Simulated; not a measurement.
# BeNa4As2, PBE: a self-consistent calculation at fixed positions

Program: an electronic-structure code (development build), plane waves with its own PAW datasets. The cell is a known structure type with other elements put in, then strained and with its atoms displaced. It was generated, and needn't be a real material.

## Input

Lengths are in Å, energies in eV and positions fractional. Keys for the starting density, mixing and convergence are left out.

```yaml
crystal:
  lattice:
    - [2.380911, 4.270916, -0.004281]
    - [-2.566209, 4.377898, -0.027157]
    - [0.096398, -2.910413, 7.939162]
  atoms:
    - { symbol: Be, position: [0.003028, 0.986984, 0.994773] }
    - { symbol: Na, position: [0.373925, 0.376268, 0.124353] }
    - { symbol: Na, position: [0.623229, 0.61749, 0.868969] }
    - { symbol: As, position: [0.078061, 0.07795, 0.240457] }
    - { symbol: As, position: [0.909366, 0.928464, 0.758617] }
    - { symbol: Na, position: [0.211326, 0.209223, 0.624368] }
    - { symbol: Na, position: [0.800604, 0.784325, 0.370922] }
kpoints:
  mp_grid: { grid: [4, 4, 3], shift: [0.0, 0.5, 0.5] }
magnetization:
  spin_polarized: false
scf:
  occupations: { method: fermi_dirac }
  lower_state_search: "off"
hamiltonian:
  pseudopotentials: { kind: paw }
  xc: pbe
basis:
  ecutwfc: 420
```

## Result

- Free energy: -15752.9856 eV per cell, -2250.4265 eV per atom (its zero depends on the PAW datasets)
- Energy extrapolated to zero smearing: -15752.9853 eV per cell
- Valence electrons: 68
- k-points at the start of the run: 24
- Spin: not polarised

Electrons near each atom are the smooth valence density's integral over a sphere (radii in Å: Be 1.31, Na 1.40, As 1.40). The spheres may overlap, only waves up to 11 Å⁻¹ are summed, and the values aren't ionic charges.

| Atom | Electrons |
|---|---|
| Be 1 | 2.66 |
| Na 2 | 8.27 |
| Na 3 | 8.28 |
| As 4 | 14.21 |
| As 5 | 14.27 |
| Na 6 | 8.25 |
| Na 7 | 8.25 |

Long-wave Fourier components of the smooth valence density, as its integral over the cell times exp(-iG·r), in electrons:

| h k l | d, Å | Re | Im |
|---|---|---|---|
| 0 0 1 | 7.928 | 3.24 | 0.12 |
| 0 1 0 | 4.292 | 15.7 | -0.49 |
| 1 1 -1 | 4.257 | 15.9 | 0.18 |
| 1 0 0 | 4.152 | 15.6 | 0.57 |
| 0 1 -1 | 4.119 | 0.36 | -0.31 |
| 1 1 0 | 4.053 | 1.64 | 0.56 |
| 1 0 -1 | 3.967 | 1.49 | 1.10 |
| 0 0 2 | 3.964 | -23.6 | -0.10 |
| 1 1 -2 | 3.507 | -15.9 | -0.30 |
| 0 1 1 | 3.504 | -14.7 | -0.06 |
| 1 0 1 | 3.445 | -16.3 | -0.97 |
| 0 1 -2 | 3.237 | 5.97 | 0.11 |
| 1 1 1 | 3.188 | 6.83 | 0.16 |
| 1 0 -2 | 3.148 | 6.80 | -1.81 |

This state isn't known to be the ground state.
